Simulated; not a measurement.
# Co2O4, PBE +U: a self-consistent calculation at fixed positions

Program: an electronic-structure code (development build), plane waves with its own PAW datasets. The cell is a known structure type with other elements put in, at an estimated volume. It was generated, and needn't be a real material.

## Input

Lengths are in Å, energies in eV and positions fractional. Keys for the starting density, mixing and convergence are left out.

```yaml
crystal:
  lattice:
    - [4.41777023, 0.0, 0.0]
    - [0.0, 4.41777023, 0.0]
    - [0.0, 0.0, 2.90402867]
  atoms:
    - { symbol: Co, position: [0.0, 0.0, 0.0], spin: 5.0 }
    - { symbol: Co, position: [0.5, 0.5, 0.5], spin: 5.0 }
    - { symbol: O, position: [0.304, 0.304, 0.0] }
    - { symbol: O, position: [0.696, 0.696, 0.0] }
    - { symbol: O, position: [0.804, 0.196, 0.5] }
    - { symbol: O, position: [0.196, 0.804, 0.5] }
kpoints:
  mp_grid: { grid: [4, 4, 6], shift: [0.5, 0.5, 0.5] }
magnetization:
  spin_polarized: true
scf:
  occupations: { method: fermi_dirac, width: 0.0406 }
hamiltonian:
  pseudopotentials: { kind: paw }
  xc: pbe
  hubbard:
    projectors: all-electron-ortho-atomic
    sites: [{ species: Co, l: d, u_eff: 5.99 }]
basis:
  ecutwfc: 420
```

## Result

- Free energy: -12509.7605 eV per cell, -2084.9601 eV per atom (its zero depends on the PAW datasets)
- Energy extrapolated to zero smearing: -12509.7458 eV per cell
- Valence electrons: 58
- k-points at the start of the run: 9
- Spin: collinear
- Total spin moment of the cell: about 2.0 μB

Electrons near each atom are the smooth valence density's integral over a sphere (radii in Å: Co 1.39, O 0.95). The spheres may overlap, only waves up to 11 Å⁻¹ are summed, and the values aren't ionic charges. The spin moments are the program's own, from other spheres that don't overlap.

| Atom | Electrons | Spin moment, μB |
|---|---|---|
| Co 1 | 17.74 | 1.73 |
| Co 2 | 17.74 | 1.73 |
| O 3 | 5.62 | -0.40 |
| O 4 | 5.62 | -0.40 |
| O 5 | 5.62 | -0.40 |
| O 6 | 5.62 | -0.40 |

Long-wave Fourier components of the smooth valence density, as the integral over the cell of the density times exp(-iG·r), in electrons:

| h k l | d, Å | Re | Im |
|---|---|---|---|
| 1 1 0 | 3.124 | 27.1 | 0.00 |
| 1 -1 0 | 3.124 | 27.1 | 0.00 |
| 0 1 1 | 2.427 | 16.9 | 0.00 |
| 0 1 -1 | 2.427 | 16.9 | 0.00 |
| 1 0 1 | 2.427 | 16.9 | 0.00 |
| 1 0 -1 | 2.427 | 16.9 | 0.00 |
| 0 2 0 | 2.209 | 10.2 | 0.00 |
| 2 0 0 | 2.209 | 10.2 | 0.00 |
| 1 1 1 | 2.127 | -11.5 | 0.00 |
| 1 1 -1 | 2.127 | -11.5 | 0.00 |
| 1 -1 1 | 2.127 | 11.5 | 0.00 |
| 1 -1 -1 | 2.127 | 11.5 | 0.00 |
| 1 2 0 | 1.976 | 6.98 | 0.00 |
| 1 -2 0 | 1.976 | -6.98 | 0.00 |

This state isn't known to be the ground state.
